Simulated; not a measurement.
# Sr4N8Si4, a composed functional: a self-consistent calculation at fixed positions

Program: an electronic-structure code (development build), plane waves with its own PAW datasets. The cell is strained, with displaced atoms. It was generated, and needn't be a real material.

## Input

Lengths are in Å, energies in eV and positions fractional. Keys for the starting density, mixing and convergence are left out.

```yaml
crystal:
  lattice:
    - [5.877188, -0.005463, -0.007007]
    - [-0.006687, 7.117967, -0.043338]
    - [-2.164049, -0.02787, 4.910644]
  atoms:
    - { symbol: Sr, position: [0.360767, 0.572002, 0.157493] }
    - { symbol: Sr, position: [0.652702, 0.06923, 0.326305] }
    - { symbol: Sr, position: [0.674025, 0.42291, 0.828103] }
    - { symbol: Sr, position: [0.305533, 0.928753, 0.670867] }
    - { symbol: "N", position: [0.229712, 0.592543, 0.575384] }
    - { symbol: "N", position: [0.796939, 0.088379, 0.926474] }
    - { symbol: "N", position: [0.817334, 0.414256, 0.434622] }
    - { symbol: "N", position: [0.215936, 0.934062, 0.09251] }
    - { symbol: Si, position: [0.122382, 0.146999, 0.046626] }
    - { symbol: Si, position: [0.890764, 0.63914, 0.415194] }
    - { symbol: Si, position: [0.886377, 0.830845, 0.932482] }
    - { symbol: Si, position: [0.123745, 0.365744, 0.615921] }
    - { symbol: "N", position: [0.203315, 0.224187, 0.410492] }
    - { symbol: "N", position: [0.782603, 0.72755, 0.122813] }
    - { symbol: "N", position: [0.79484, 0.765702, 0.632806] }
    - { symbol: "N", position: [0.216708, 0.272965, 0.888766] }
kpoints:
  mp_grid: { grid: [4, 3, 4], shift: [0.0, 0.0, 0.0] }
magnetization:
  spin_polarized: false
scf:
  occupations: { method: tetrahedron }
  lower_state_search: "off"
hamiltonian:
  pseudopotentials: { kind: paw }
  xc: { exchange: { pbe: 0.18, rpbe: 0.82 }, correlation: pbe }
basis:
  ecutwfc: 420
```

## Result

- Free energy: -19846.0290 eV per cell, -1240.3768 eV per atom (its zero depends on the PAW datasets)
- Valence electrons: 96
- k-points at the start of the run: 26
- Spin: not polarised

Electrons near each atom are the smooth valence density's integral over a sphere (radii in Å: Sr 1.40, N 1.02, Si 1.40). The spheres may overlap, only waves up to 11 Å⁻¹ are summed, and the values aren't ionic charges.

| Atom | Electrons |
|---|---|
| Sr 1 | 8.15 |
| Sr 2 | 8.15 |
| Sr 3 | 8.18 |
| Sr 4 | 8.22 |
| N 5 | 5.10 |
| N 6 | 5.05 |
| N 7 | 5.28 |
| N 8 | 5.22 |
| Si 9 | 6.72 |
| Si 10 | 6.42 |
| Si 11 | 6.31 |
| Si 12 | 6.94 |
| N 13 | 5.10 |
| N 14 | 5.44 |
| N 15 | 5.32 |
| N 16 | 5.61 |

Long-wave Fourier components of the smooth valence density, as the integral over the cell of the density times exp(-iG·r), in electrons:

| h k l | d, Å | Re | Im |
|---|---|---|---|
| 0 1 0 | 7.118 | -0.15 | -0.33 |
| 1 0 0 | 5.375 | 1.76 | -0.76 |
| 0 0 1 | 4.908 | 0.54 | 1.46 |
| 1 0 -1 | 4.690 | -2.68 | -1.22 |
| 1 -1 0 | 4.303 | 3.46 | -1.30 |
| 1 1 0 | 4.276 | -2.15 | -2.37 |
| 0 1 -1 | 4.064 | 3.39 | 0.97 |
| 0 1 1 | 4.018 | 5.13 | -1.34 |
| 1 1 -1 | 3.927 | 3.96 | -0.80 |
| 1 -1 -1 | 3.905 | 4.45 | 0.10 |
| 0 2 0 | 3.559 | 4.55 | -1.14 |
| 1 0 1 | 3.060 | -0.33 | 2.56 |
| 1 -2 0 | 2.977 | -8.12 | -2.83 |
| 1 2 0 | 2.958 | -7.96 | 0.58 |

This state isn't known to be the ground state.
